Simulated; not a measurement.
# Cl2O2Mn2, r2SCAN +U: a self-consistent calculation at fixed positions

Program: an electronic-structure code (development build), plane waves with its own PAW datasets. The cell is a known structure type with other elements put in, then strained and with its atoms displaced. It was generated, and needn't be a real material.

## Input

Lengths are in Å, energies in eV and positions fractional. Keys for the starting density, mixing and convergence are left out.

```yaml
crystal:
  lattice:
    - [3.624723, 0.001717, -0.033082]
    - [0.001717, 3.569262, -0.012179]
    - [-0.056074, -0.020643, 6.070779]
  atoms:
    - { symbol: Cl, position: [0.0001, 0.509252, 0.62811] }
    - { symbol: Cl, position: [0.497638, 0.001575, 0.361953] }
    - { symbol: O, position: [0.996812, 0.995958, 0.995072] }
    - { symbol: O, position: [0.512753, 0.489415, 0.001704] }
    - { symbol: Mn, position: [0.99138, 0.501028, 0.187347] }
    - { symbol: Mn, position: [0.479443, 0.002531, 0.808003] }
kpoints:
  mp_grid: { grid: [5, 5, 3], shift: [0.5, 0.5, 0.5] }
magnetization:
  spin_polarized: true
scf:
  occupations: { method: gaussian, width: 0.0175 }
hamiltonian:
  pseudopotentials: { kind: paw }
  xc: r2scan
  hubbard:
    projectors: all-electron-ortho-atomic
    sites:
      - { species: Mn, l: d, u_eff: 6.34 }
      - { species: O, l: p, u_eff: 3.63 }
basis:
  ecutwfc: 500
```

## Result

- Free energy: -11109.0624 eV per cell, -1851.5104 eV per atom (its zero depends on the PAW datasets)
- Energy extrapolated to zero smearing: -11109.0624 eV per cell
- Valence electrons: 56
- k-points at the start of the run: 38
- Spin: collinear
- Total spin moment of the cell: about 8.0 μB

Electrons near each atom are the smooth valence density's integral over a sphere (radii in Å: Cl 1.28, O 0.95, Mn 1.40). The spheres may overlap, only waves up to 11 Å⁻¹ are summed, and the values aren't ionic charges. The spin moments are the program's own, from other spheres that don't overlap.

| Atom | Electrons | Spin moment, μB |
|---|---|---|
| Cl 1 | 6.34 | -0.05 |
| Cl 2 | 6.34 | -0.05 |
| O 3 | 5.62 | -0.68 |
| O 4 | 5.62 | -0.69 |
| Mn 5 | 14.03 | 4.15 |
| Mn 6 | 14.00 | 4.20 |

Long-wave Fourier components of the smooth valence density, as its integral over the cell times exp(-iG·r), in electrons:

| h k l | d, Å | Re | Im |
|---|---|---|---|
| 0 0 1 | 6.070 | 13.1 | 0.00 |
| 1 0 0 | 3.624 | 0.10 | -0.43 |
| 0 1 0 | 3.569 | 0.02 | -0.10 |
| 1 0 -1 | 3.137 | -1.60 | 13.9 |
| 1 0 1 | 3.087 | 1.90 | -13.3 |
| 0 1 -1 | 3.086 | -0.23 | -14.4 |
| 0 1 1 | 3.068 | 0.01 | 13.7 |
| 0 0 2 | 3.035 | -6.75 | -0.30 |
| 1 1 0 | 2.544 | -15.8 | -1.23 |
| 1 -1 0 | 2.542 | -15.9 | -2.71 |
| 1 1 -1 | 2.361 | 3.57 | -0.63 |
| 1 -1 -1 | 2.351 | 3.19 | -1.22 |
| 1 0 -2 | 2.348 | -0.51 | 17.0 |
| 1 -1 1 | 2.338 | 4.53 | -0.92 |

This state isn't known to be the ground state.
